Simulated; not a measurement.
# Cu4S8Pr4, a composed functional: a self-consistent calculation at fixed positions

Program: an electronic-structure code (development build), plane waves with its own PAW datasets. The cell is a known structure type with other elements put in, at an estimated volume. It was generated, and needn't be a real material.

## Input

Lengths are in Å, energies in eV and positions fractional. Keys for the starting density, mixing and convergence are left out.

```yaml
crystal:
  lattice:
    - [13.702814, 0.0, 0.0]
    - [0.0, 4.055129, 0.0]
    - [0.0, 0.0, 6.407616]
  atoms:
    - { symbol: Cu, position: [0.4465, 0.25, 0.3919] }
    - { symbol: Cu, position: [0.0535, 0.75, 0.8919] }
    - { symbol: Cu, position: [0.9465, 0.25, 0.1081] }
    - { symbol: Cu, position: [0.5535, 0.75, 0.6081] }
    - { symbol: S, position: [0.4623, 0.25, 0.7597] }
    - { symbol: S, position: [0.0377, 0.75, 0.2597] }
    - { symbol: S, position: [0.9623, 0.25, 0.7403] }
    - { symbol: S, position: [0.5377, 0.75, 0.2403] }
    - { symbol: Pr, position: [0.13488, 0.25, 0.4925] }
    - { symbol: Pr, position: [0.36512, 0.75, 0.9925] }
    - { symbol: Pr, position: [0.63488, 0.25, 0.0075] }
    - { symbol: Pr, position: [0.86512, 0.75, 0.5075] }
    - { symbol: S, position: [0.2934, 0.25, 0.231] }
    - { symbol: S, position: [0.2066, 0.75, 0.731] }
    - { symbol: S, position: [0.7934, 0.25, 0.269] }
    - { symbol: S, position: [0.7066, 0.75, 0.769] }
kpoints:
  mp_grid: { grid: [2, 5, 3], shift: [0.0, 0.0, 0.0] }
magnetization:
  spin_polarized: false
scf:
  occupations: { method: cold, width: 0.0137 }
  lower_state_search: standard
hamiltonian:
  pseudopotentials: { kind: paw }
  xc: { exchange: r2scan, correlation: pbe }
basis:
  ecutwfc: 500
```

## Result

- Free energy: -61579.8863 eV per cell, -3848.7429 eV per atom (its zero depends on the PAW datasets)
- Energy extrapolated to zero smearing: -61579.8863 eV per cell
- Valence electrons: 176
- k-points at the start of the run: 12
- Spin: not polarised

Electrons near each atom are the smooth valence density's integral over a sphere (radii in Å: Cu 1.40, S 1.32, Pr 1.40). The spheres may overlap, only waves up to 11 Å⁻¹ are summed, and the values aren't ionic charges.

| Atom | Electrons |
|---|---|
| Cu 1 | 18.43 |
| Cu 2 | 18.43 |
| Cu 3 | 18.43 |
| Cu 4 | 18.43 |
| S 5 | 5.49 |
| S 6 | 5.49 |
| S 7 | 5.49 |
| S 8 | 5.49 |
| Pr 9 | 10.43 |
| Pr 10 | 10.43 |
| Pr 11 | 10.43 |
| Pr 12 | 10.43 |
| S 13 | 5.51 |
| S 14 | 5.51 |
| S 15 | 5.51 |
| S 16 | 5.51 |

Long-wave Fourier components of the smooth valence density, as its integral over the cell times exp(-iG·r), in electrons:

| h k l | d, Å | Re | Im |
|---|---|---|---|
| 2 0 0 | 6.851 | 51.2 | 0.00 |
| 1 0 1 | 5.804 | 23.3 | 0.00 |
| 1 0 -1 | 5.804 | 23.3 | 0.00 |
| 2 0 1 | 4.680 | 25.9 | 0.00 |
| 2 0 -1 | 4.680 | -25.9 | 0.00 |
| 3 0 1 | 3.719 | 50.4 | 0.00 |
| 3 0 -1 | 3.719 | 50.4 | 0.00 |
| 2 1 0 | 3.490 | 24.9 | 0.00 |
| 2 -1 0 | 3.490 | -24.9 | 0.00 |
| 0 1 1 | 3.427 | -39.8 | 0.00 |
| 0 1 -1 | 3.427 | 39.8 | 0.00 |
| 4 0 0 | 3.426 | 1.70 | 0.00 |
| 1 1 1 | 3.324 | 33.0 | 0.00 |
| 1 1 -1 | 3.324 | 33.0 | 0.00 |

This state isn't known to be the ground state.
